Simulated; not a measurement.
# O6B2Sc, a composed functional: a self-consistent calculation at fixed positions

Program: an electronic-structure code (development build), plane waves with its own PAW datasets. The cell is a crystal's, with a point defect. It was generated, and needn't be a real material.

## Input

Lengths are in Å, energies in eV and positions fractional. Keys for the starting density, mixing and convergence are left out.

```yaml
crystal:
  lattice:
    - [4.695186, 0.063906, -0.059829]
    - [-2.292248, 4.056063, -0.0296]
    - [-2.39325, 1.257085, 5.12687]
  atoms:
    - { symbol: O, position: [0.963886, 0.745509, 0.749189] }
    - { symbol: O, position: [0.248558, 0.46709, 0.737805] }
    - { symbol: O, position: [0.535931, 0.025125, 0.752152] }
    - { symbol: O, position: [0.030132, 0.248988, 0.248584] }
    - { symbol: O, position: [0.748603, 0.533292, 0.248551] }
    - { symbol: O, position: [0.468371, 0.976882, 0.252555] }
    - { symbol: B, position: [0.241933, 0.742993, 0.751451] }
    - { symbol: B, position: [0.750359, 0.250988, 0.244517] }
    - { symbol: Sc, position: [0.491233, 0.507981, 0.491747] }
kpoints:
  mp_grid: { grid: [3, 3, 2], shift: [0, 0, 0] }
magnetization:
  spin_polarized: false
scf:
  occupations: { method: fermi_dirac }
hamiltonian:
  pseudopotentials: { kind: paw }
  xc:
    exchange: pbe
    correlation: pbe
    exx: { coeff: 0.458, omega: 0.168 }
total_charge: 1
basis:
  ecutwfc: 420
```

## Result

The hybrid ran on the mesh above. Its free energy and density were then corrected to a 5×5×4 mesh, by adding the change that a PBE run showed between the two meshes.

- Free energy: -5851.1797 eV per cell, -650.1311 eV per atom (its zero depends on the PAW datasets)
- Valence electrons: 52
- k-points at the start of the run: 10
- Spin: not polarised

Electrons near each atom are the smooth valence density's integral over a sphere (radii in Å: O 0.95, B 1.15, Sc 1.40). The spheres may overlap, only waves up to 11 Å⁻¹ are summed, and the values aren't ionic charges.

| Atom | Electrons |
|---|---|
| O 1 | 5.77 |
| O 2 | 5.73 |
| O 3 | 5.61 |
| O 4 | 5.76 |
| O 5 | 5.69 |
| O 6 | 5.72 |
| B 7 | 5.79 |
| B 8 | 6.01 |
| Sc 9 | 9.59 |

Long-wave Fourier components of the smooth valence density, as its integral over the cell times exp(-iG·r), in electrons:

| h k l | d, Å | Re | Im |
|---|---|---|---|
| 0 0 1 | 5.114 | -8.60 | -0.43 |
| 0 1 0 | 3.976 | -7.47 | 0.33 |
| 1 0 0 | 3.941 | -7.12 | -0.10 |
| 1 -1 -1 | 3.899 | -6.88 | -0.72 |
| 1 0 -1 | 3.683 | -1.58 | 0.30 |
| 0 1 1 | 3.564 | -1.93 | -0.33 |
| 1 -1 0 | 3.553 | -1.71 | 0.83 |
| 0 1 -1 | 2.837 | 13.9 | -0.36 |
| 1 -1 -2 | 2.786 | 12.4 | 0.33 |
| 1 0 1 | 2.757 | 12.7 | 1.20 |
| 0 0 2 | 2.557 | -19.6 | -0.03 |
| 1 0 -2 | 2.504 | -4.74 | 0.33 |
| 1 -1 1 | 2.432 | -5.30 | -1.05 |
| 0 1 2 | 2.421 | -5.05 | 0.60 |

This state isn't known to be the ground state.
